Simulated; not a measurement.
# F12Co2Ag2, r2SCAN: a self-consistent calculation at fixed positions

Program: an electronic-structure code (development build), plane waves with its own PAW datasets. The cell is a known structure type with other elements put in, at an estimated volume. It was generated, and needn't be a real material.

## Input

Lengths are in Å, energies in eV and positions fractional. Keys for the starting density, mixing and convergence are left out.

```yaml
crystal:
  lattice:
    - [4.84425332, 0.0, 0.0]
    - [0.0, 4.84425332, 0.0]
    - [0.0, 0.0, 9.31540891]
  atoms:
    - { symbol: F, position: [0.733, 0.733, 0.0] }
    - { symbol: F, position: [0.267, 0.733, 0.5] }
    - { symbol: F, position: [0.267, 0.267, 0.0] }
    - { symbol: F, position: [0.733, 0.267, 0.5] }
    - { symbol: F, position: [0.812, 0.188, 0.135] }
    - { symbol: F, position: [0.812, 0.812, 0.635] }
    - { symbol: F, position: [0.188, 0.812, 0.135] }
    - { symbol: F, position: [0.188, 0.188, 0.635] }
    - { symbol: F, position: [0.812, 0.812, 0.365] }
    - { symbol: F, position: [0.812, 0.188, 0.865] }
    - { symbol: F, position: [0.188, 0.188, 0.365] }
    - { symbol: F, position: [0.188, 0.812, 0.865] }
    - { symbol: Co, position: [0.0, 0.0, 0.0] }
    - { symbol: Co, position: [0.0, 0.0, 0.5] }
    - { symbol: Ag, position: [0.5, 0.5, 0.25] }
    - { symbol: Ag, position: [0.5, 0.5, 0.75] }
kpoints:
  mp_grid: { grid: [4, 4, 2], shift: [0.5, 0.5, 0.5] }
magnetization:
  spin_polarized: false
scf:
  occupations: { method: fermi_dirac }
  lower_state_search: "off"
hamiltonian:
  pseudopotentials: { kind: paw }
  xc: r2scan
basis:
  ecutwfc: 500
```

## Result

- Free energy: -35177.0452 eV per cell, -2198.5653 eV per atom (its zero depends on the PAW datasets)
- Energy extrapolated to zero smearing: -35176.6847 eV per cell
- Valence electrons: 156
- k-points at the start of the run: 3
- Spin: not polarised

Electrons near each atom are the smooth valence density's integral over a sphere (radii in Å: F 0.96, Co 1.39, Ag 1.40). The spheres may overlap, only waves up to 11 Å⁻¹ are summed, and the values aren't ionic charges.

| Atom | Electrons |
|---|---|
| F 1 | 6.64 |
| F 2 | 6.64 |
| F 3 | 6.64 |
| F 4 | 6.64 |
| F 5 | 6.66 |
| F 6 | 6.66 |
| F 7 | 6.66 |
| F 8 | 6.66 |
| F 9 | 6.66 |
| F 10 | 6.66 |
| F 11 | 6.66 |
| F 12 | 6.66 |
| Co 13 | 18.40 |
| Co 14 | 18.40 |
| Ag 15 | 17.50 |
| Ag 16 | 17.50 |

Long-wave Fourier components of the smooth valence density, as its integral over the cell times exp(-iG·r), in electrons:

| h k l | d, Å | Re | Im |
|---|---|---|---|
| 0 1 0 | 4.844 | 14.2 | 0.00 |
| 1 0 0 | 4.844 | 14.2 | 0.00 |
| 0 0 2 | 4.658 | 16.7 | 0.00 |
| 1 1 0 | 3.425 | 59.9 | 0.00 |
| 1 -1 0 | 3.425 | 59.9 | 0.00 |
| 0 1 2 | 3.357 | 47.9 | 0.00 |
| 0 1 -2 | 3.357 | 47.9 | 0.00 |
| 1 0 2 | 3.357 | 47.9 | 0.00 |
| 1 0 -2 | 3.357 | 47.9 | 0.00 |
| 1 1 1 | 3.215 | 3.23 | 0.00 |
| 1 1 -1 | 3.215 | 3.23 | 0.00 |
| 1 -1 1 | 3.215 | -3.23 | 0.00 |
| 1 -1 -1 | 3.215 | -3.23 | 0.00 |
| 1 1 2 | 2.760 | -0.94 | 0.00 |

This state isn't known to be the ground state.
